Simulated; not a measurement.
# B2Be4O6F2, a composed functional: a self-consistent calculation at fixed positions

Program: an electronic-structure code (development build), plane waves with its own PAW datasets. The cell is a known structure type with other elements put in, at an estimated volume, with no exact symmetry. It was generated, and needn't be a real material.

## Input

Lengths are in Å, energies in eV and positions fractional. Keys for the starting density, mixing and convergence are left out.

```yaml
crystal:
  lattice:
    - [4.48595433, 0.01582771, -0.04086268]
    - [-2.22927055, 3.8860986, -0.02370747]
    - [-2.31492326, 1.19465614, 8.43581596]
  atoms:
    - { symbol: B, position: [0.77214, 0.284134, 0.243527] }
    - { symbol: B, position: [0.295713, 0.763546, 0.737877] }
    - { symbol: Be, position: [0.405643, 0.555718, 0.278192] }
    - { symbol: Be, position: [0.041438, 0.896143, 0.202229] }
    - { symbol: Be, position: [0.500622, 0.395978, 0.678704] }
    - { symbol: Be, position: [0.968141, 0.102326, 0.801646] }
    - { symbol: O, position: [0.070163, 0.267038, 0.272604] }
    - { symbol: O, position: [0.768092, 0.539891, 0.259925] }
    - { symbol: O, position: [0.45764, 0.951946, 0.269216] }
    - { symbol: O, position: [0.933484, 0.774571, 0.768509] }
    - { symbol: O, position: [0.242592, 0.459443, 0.7395] }
    - { symbol: O, position: [0.534158, 0.05956, 0.730896] }
    - { symbol: F, position: [0.494662, 0.491269, 0.522599] }
    - { symbol: F, position: [0.966273, 0.967434, 0.001276] }
kpoints:
  mp_grid: { grid: [5, 5, 2], shift: [0.5, 0.0, 0.0] }
magnetization:
  spin_polarized: false
scf:
  occupations: { method: fermi_dirac }
  lower_state_search: "off"
hamiltonian:
  pseudopotentials: { kind: paw }
  xc: { exchange: r2scan, correlation: pbesol }
basis:
  ecutwfc: 500
```

## Result

- Free energy: -5746.9620 eV per cell, -410.4973 eV per atom (its zero depends on the PAW datasets)
- Energy extrapolated to zero smearing: -5746.9620 eV per cell
- Valence electrons: 64
- k-points at the start of the run: 26
- Spin: not polarised

Electrons near each atom are the smooth valence density's integral over a sphere (radii in Å: B 1.15, Be 1.31, O 0.95, F 0.96). The spheres may overlap, only waves up to 11 Å⁻¹ are summed, and the values aren't ionic charges.

| Atom | Electrons |
|---|---|
| B 1 | 6.05 |
| B 2 | 5.70 |
| Be 3 | 4.33 |
| Be 4 | 3.91 |
| Be 5 | 6.25 |
| Be 6 | 4.64 |
| O 7 | 6.12 |
| O 8 | 6.23 |
| O 9 | 5.93 |
| O 10 | 5.85 |
| O 11 | 6.20 |
| O 12 | 6.18 |
| F 13 | 6.90 |
| F 14 | 6.80 |

Long-wave Fourier components of the smooth valence density, as the integral over the cell of the density times exp(-iG·r), in electrons:

| h k l | d, Å | Re | Im |
|---|---|---|---|
| 0 0 1 | 8.427 | -2.39 | 0.98 |
| 0 0 2 | 4.214 | -24.9 | 0.10 |
| 0 1 0 | 3.861 | -0.38 | 0.45 |
| 1 0 0 | 3.837 | -0.03 | 0.29 |
| 1 -1 -1 | 3.833 | 1.61 | -3.59 |
| 1 0 -1 | 3.753 | 8.33 | 4.19 |
| 1 -1 0 | 3.701 | 7.22 | -0.06 |
| 0 1 1 | 3.697 | 6.67 | 3.80 |
| 0 1 -1 | 3.349 | 17.1 | 2.03 |
| 1 -1 -2 | 3.310 | 16.6 | 0.58 |
| 1 0 1 | 3.279 | 18.3 | 0.36 |
| 1 0 -2 | 3.128 | 0.65 | -2.48 |
| 1 -1 1 | 3.069 | 0.81 | 1.46 |
| 0 1 2 | 3.052 | -0.29 | 2.83 |

This state isn't known to be the ground state.
